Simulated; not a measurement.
# Nb2Co2Li2, r2SCAN: a self-consistent calculation at fixed positions

Program: an electronic-structure code (development build), plane waves with its own PAW datasets. The cell is a known structure type with other elements put in, at an estimated volume. It was generated, and needn't be a real material.

## Input

Lengths are in Å, energies in eV and positions fractional. Keys for the starting density, mixing and convergence are left out.

```yaml
crystal:
  lattice:
    - [3.57682221, 0.0, 0.0]
    - [0.0, 3.57682221, 0.0]
    - [0.0, 0.0, 5.99500732]
  atoms:
    - { symbol: Nb, position: [0.25, 0.25, 0.23626] }
    - { symbol: Nb, position: [0.75, 0.75, 0.76374] }
    - { symbol: Co, position: [0.75, 0.25, 0.0] }
    - { symbol: Co, position: [0.25, 0.75, 0.0] }
    - { symbol: Li, position: [0.25, 0.25, 0.655] }
    - { symbol: Li, position: [0.75, 0.75, 0.345] }
kpoints:
  mp_grid: { grid: [5, 5, 3], shift: [0.0, 0.0, 0.0] }
magnetization:
  spin_polarized: false
scf:
  occupations: { method: tetrahedron }
  lower_state_search: "off"
hamiltonian:
  pseudopotentials: { kind: paw }
  xc: r2scan
basis:
  ecutwfc: 500
```

## Result

- Free energy: -19796.2248 eV per cell, -3299.3708 eV per atom (its zero depends on the PAW datasets)
- Valence electrons: 66
- k-points at the start of the run: 12
- Spin: not polarised

Electrons near each atom are the smooth valence density's integral over a sphere (radii in Å: Nb 1.40, Co 1.39, Li 1.40). The spheres may overlap, only waves up to 11 Å⁻¹ are summed, and the values aren't ionic charges.

| Atom | Electrons |
|---|---|
| Nb 1 | 11.85 |
| Nb 2 | 11.85 |
| Co 3 | 17.86 |
| Co 4 | 17.86 |
| Li 5 | 3.29 |
| Li 6 | 3.29 |

Long-wave Fourier components of the smooth valence density, as its integral over the cell times exp(-iG·r), in electrons:

| h k l | d, Å | Re | Im |
|---|---|---|---|
| 0 0 1 | 5.995 | 30.3 | 0.00 |
| 0 1 1 | 3.072 | -10.7 | 0.00 |
| 0 1 -1 | 3.072 | 10.7 | 0.00 |
| 1 0 1 | 3.072 | -10.7 | 0.00 |
| 1 0 -1 | 3.072 | 10.7 | 0.00 |
| 0 0 2 | 2.998 | 10.5 | 0.00 |
| 1 1 0 | 2.529 | 8.75 | 0.00 |
| 1 -1 0 | 2.529 | -8.75 | 0.00 |
| 1 1 1 | 2.330 | 22.4 | 0.00 |
| 1 1 -1 | 2.330 | 22.4 | 0.00 |
| 1 -1 1 | 2.330 | -22.4 | 0.00 |
| 1 -1 -1 | 2.330 | -22.4 | 0.00 |
| 0 1 2 | 2.297 | -4.73 | 0.00 |
| 0 1 -2 | 2.297 | 4.73 | 0.00 |

This state isn't known to be the ground state.
